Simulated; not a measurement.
# YCl6LiCs2, PBE: a self-consistent calculation at fixed positions

Program: an electronic-structure code (development build), plane waves with its own PAW datasets. The cell is a slab in vacuum. It was generated, and needn't be a real material.

## Input

Lengths are in Å, energies in eV and positions fractional. Keys for the starting density, mixing and convergence are left out.

```yaml
crystal:
  lattice:
    - [7.547352, 0.0, 0.0]
    - [-3.659063, 6.448555, 0.0]
    - [0.0, 0.0, 17.146268]
  atoms:
    - { symbol: "Y", position: [0.157117, 0.887136, 0.147512] }
    - { symbol: Cl, position: [0.466167, 0.026569, 0.226417] }
    - { symbol: Cl, position: [0.30502, 0.21774, 0.050874] }
    - { symbol: Cl, position: [0.83787, 0.75056, 0.036697] }
    - { symbol: Cl, position: [0.99088, 0.578126, 0.237198] }
    - { symbol: Cl, position: [0.009403, 0.037406, 0.229247] }
    - { symbol: Cl, position: [0.29813, 0.672712, 0.046193] }
    - { symbol: Li, position: [0.816786, 0.240767, 0.32027] }
    - { symbol: Cs, position: [0.50676, 0.561086, 0.216671] }
    - { symbol: Cs, position: [0.818879, 0.21745, 0.033563] }
kpoints:
  mp_grid: { grid: [3, 3, 1], shift: [0.0, 0.5, 0.0] }
magnetization:
  spin_polarized: false
scf:
  occupations: { method: fermi_dirac }
  lower_state_search: "off"
hamiltonian:
  pseudopotentials: { kind: paw }
  xc: pbe
basis:
  ecutwfc: 420
```

## Result

- Free energy: -21890.3417 eV per cell, -2189.0342 eV per atom (its zero depends on the PAW datasets)
- Energy extrapolated to zero smearing: -21890.3416 eV per cell
- Valence electrons: 74
- k-points at the start of the run: 5
- Spin: not polarised

Electrons near each atom are the smooth valence density's integral over a sphere (radii in Å: Y 1.40, Cl 1.28, Li 1.40, Cs 1.40). The spheres may overlap, only waves up to 11 Å⁻¹ are summed, and the values aren't ionic charges.

| Atom | Electrons |
|---|---|
| Y 1 | 8.95 |
| Cl 2 | 6.28 |
| Cl 3 | 6.20 |
| Cl 4 | 6.18 |
| Cl 5 | 6.27 |
| Cl 6 | 6.30 |
| Cl 7 | 6.18 |
| Li 8 | 2.20 |
| Cs 9 | 6.67 |
| Cs 10 | 6.67 |

Long-wave Fourier components of the smooth valence density, as its integral over the cell times exp(-iG·r), in electrons:

| h k l | d, Å | Re | Im |
|---|---|---|---|
| 0 0 1 | 17.146 | 38.1 | -47.5 |
| 0 0 2 | 8.573 | -6.68 | -28.8 |
| 1 0 0 | 6.564 | 7.51 | -6.83 |
| 1 -1 0 | 6.463 | -0.80 | -8.03 |
| 0 1 0 | 6.449 | 6.93 | 5.64 |
| 1 0 1 | 6.130 | -2.37 | -10.1 |
| 1 0 -1 | 6.130 | 9.49 | -0.90 |
| 1 -1 1 | 6.048 | -5.94 | -2.70 |
| 1 -1 -1 | 6.048 | 9.52 | -4.66 |
| 0 1 1 | 6.036 | 8.51 | -1.77 |
| 0 1 -1 | 6.036 | -1.46 | 9.59 |
| 0 0 3 | 5.715 | 1.52 | 2.50 |
| 1 0 2 | 5.212 | -10.1 | -0.29 |
| 1 0 -2 | 5.212 | 9.69 | 3.97 |

This state isn't known to be the ground state.
